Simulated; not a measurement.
# CdF6Cr, r2SCAN: a self-consistent calculation at fixed positions

Program: an electronic-structure code (development build), plane waves with its own PAW datasets. The cell is a crystal's, with a point defect. It was generated, and needn't be a real material.

## Input

Lengths are in Å, energies in eV and positions fractional. Keys for the starting density, mixing and convergence are left out.

```yaml
crystal:
  lattice:
    - [2.577104, 4.399334, -0.044672]
    - [-2.575896, 4.398637, -0.079475]
    - [0.031365, -2.998081, 4.709126]
  atoms:
    - { symbol: Cd, position: [0.519748, 0.447861, 0.454931] }
    - { symbol: F, position: [0.034852, 0.001648, 0.999405] }
    - { symbol: F, position: [0.236563, 0.594915, 0.770439] }
    - { symbol: F, position: [0.917054, 0.232065, 0.75768] }
    - { symbol: F, position: [0.619543, 0.917686, 0.795492] }
    - { symbol: F, position: [0.803746, 0.365644, 0.245439] }
    - { symbol: Cr, position: [0.042728, 0.716123, 0.162387] }
    - { symbol: F, position: [0.343406, 0.127037, 0.226335] }
kpoints:
  mp_grid: { grid: [4, 4, 4], shift: [0.5, 0.0, 0.5] }
magnetization:
  spin_polarized: false
scf:
  occupations: { method: fermi_dirac, width: 0.0898 }
  lower_state_search: "off"
hamiltonian:
  pseudopotentials: { kind: paw }
  xc: r2scan
basis:
  ecutwfc: 500
```

## Result

- Free energy: -16494.4882 eV per cell, -2061.8110 eV per atom (its zero depends on the PAW datasets)
- Energy extrapolated to zero smearing: -16494.3640 eV per cell
- Valence electrons: 76
- k-points at the start of the run: 32
- Spin: not polarised

Electrons near each atom are the smooth valence density's integral over a sphere (radii in Å: Cd 1.40, F 0.96, Cr 1.40). The spheres may overlap, only waves up to 11 Å⁻¹ are summed, and the values aren't ionic charges.

| Atom | Electrons |
|---|---|
| Cd 1 | 19.13 |
| F 2 | 6.56 |
| F 3 | 6.58 |
| F 4 | 6.66 |
| F 5 | 6.60 |
| F 6 | 6.67 |
| Cr 7 | 12.63 |
| F 8 | 6.74 |

Long-wave Fourier components of the smooth valence density, as its integral over the cell times exp(-iG·r), in electrons:

| h k l | d, Å | Re | Im |
|---|---|---|---|
| 0 0 1 | 4.666 | 0.38 | -7.80 |
| 1 0 0 | 4.235 | 0.51 | -0.41 |
| 1 1 -1 | 4.230 | -12.4 | 2.82 |
| 0 1 0 | 4.205 | -10.2 | -3.32 |
| 0 1 -1 | 3.797 | 21.7 | 3.52 |
| 1 0 -1 | 3.758 | 26.0 | -3.06 |
| 1 1 0 | 3.677 | 18.6 | 7.39 |
| 1 1 -2 | 2.777 | 11.6 | -4.45 |
| 1 0 1 | 2.747 | 18.2 | -4.86 |
| 0 1 1 | 2.716 | 15.1 | 14.0 |
| 1 -1 0 | 2.576 | 1.45 | -7.09 |
| 2 1 -1 | 2.549 | -0.58 | -3.47 |
| 1 2 -1 | 2.548 | -0.50 | -2.50 |
| 0 1 -2 | 2.397 | -10.1 | 4.24 |

This state isn't known to be the ground state.
